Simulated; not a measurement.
# YbIn5Co, PBE +U: a self-consistent calculation at fixed positions

Program: an electronic-structure code (development build), plane waves with its own PAW datasets. The cell is strained, with displaced atoms. It was generated, and needn't be a real material.

## Input

Lengths are in Å, energies in eV and positions fractional. Keys for the starting density, mixing and convergence are left out.

```yaml
crystal:
  lattice:
    - [4.61182, 0.158924, 0.035989]
    - [0.158924, 4.42943, 0.133231]
    - [0.058676, 0.217219, 7.690614]
  atoms:
    - { symbol: Yb, position: [0.01232, 0.974743, 0.004846] }
    - { symbol: In, position: [0.447457, 0.50875, 0.996388] }
    - { symbol: In, position: [0.493504, 0.989874, 0.301521] }
    - { symbol: In, position: [0.99734, 0.484795, 0.31204] }
    - { symbol: In, position: [0.521341, 0.011112, 0.678593] }
    - { symbol: In, position: [0.973097, 0.471179, 0.706004] }
    - { symbol: Co, position: [0.022791, 0.037319, 0.52247] }
kpoints:
  mp_grid: { grid: [4, 4, 3], shift: [0.0, 0.0, 0.5] }
magnetization:
  spin_polarized: true
scf:
  occupations: { method: fermi_dirac }
hamiltonian:
  pseudopotentials: { kind: paw }
  xc: pbe
  hubbard:
    projectors: all-electron-ortho-atomic
    sites:
      - { species: Co, l: d, u: 6.11, j: 0.76 }
      - { species: Yb, l: f, u: 3.98, j: 0.82 }
basis:
  ecutwfc: 420
```

## Result

- Free energy: -46908.0119 eV per cell, -6701.1446 eV per atom (its zero depends on the PAW datasets)
- Energy extrapolated to zero smearing: -46907.9655 eV per cell
- Valence electrons: 106
- k-points at the start of the run: 26
- Spin: collinear
- Total spin moment of the cell: about 1.7 μB

Electrons near each atom are the smooth valence density's integral over a sphere (radii in Å: Yb 1.40, In 1.40, Co 1.39). The spheres may overlap, only waves up to 11 Å⁻¹ are summed, and the values aren't ionic charges. The spin moments are the program's own, from other spheres that don't overlap.

| Atom | Electrons | Spin moment, μB |
|---|---|---|
| Yb 1 | 22.19 | -0.01 |
| In 2 | 11.52 | 0.00 |
| In 3 | 11.51 | -0.01 |
| In 4 | 11.56 | -0.01 |
| In 5 | 11.58 | -0.01 |
| In 6 | 11.60 | -0.01 |
| Co 7 | 16.63 | 1.78 |

Long-wave Fourier components of the smooth valence density, as its integral over the cell times exp(-iG·r), in electrons:

| h k l | d, Å | Re | Im |
|---|---|---|---|
| 0 0 1 | 7.680 | 1.62 | 1.74 |
| 1 0 0 | 4.603 | 25.0 | -4.15 |
| 0 1 0 | 4.416 | 24.0 | -2.50 |
| 1 0 1 | 3.970 | -5.41 | -1.46 |
| 0 1 1 | 3.927 | -2.69 | 8.14 |
| 1 0 -1 | 3.927 | -0.39 | -5.28 |
| 0 0 2 | 3.840 | 14.1 | -4.64 |
| 0 1 -1 | 3.736 | -7.44 | 7.00 |
| 1 1 0 | 3.304 | 5.47 | -4.18 |
| 1 1 1 | 3.094 | 23.3 | 10.7 |
| 1 -1 0 | 3.081 | 5.16 | 1.55 |
| 0 1 2 | 2.984 | 19.8 | -5.68 |
| 1 1 -1 | 2.979 | 22.1 | 6.72 |
| 1 0 2 | 2.967 | 21.1 | -9.08 |

This state isn't known to be the ground state.
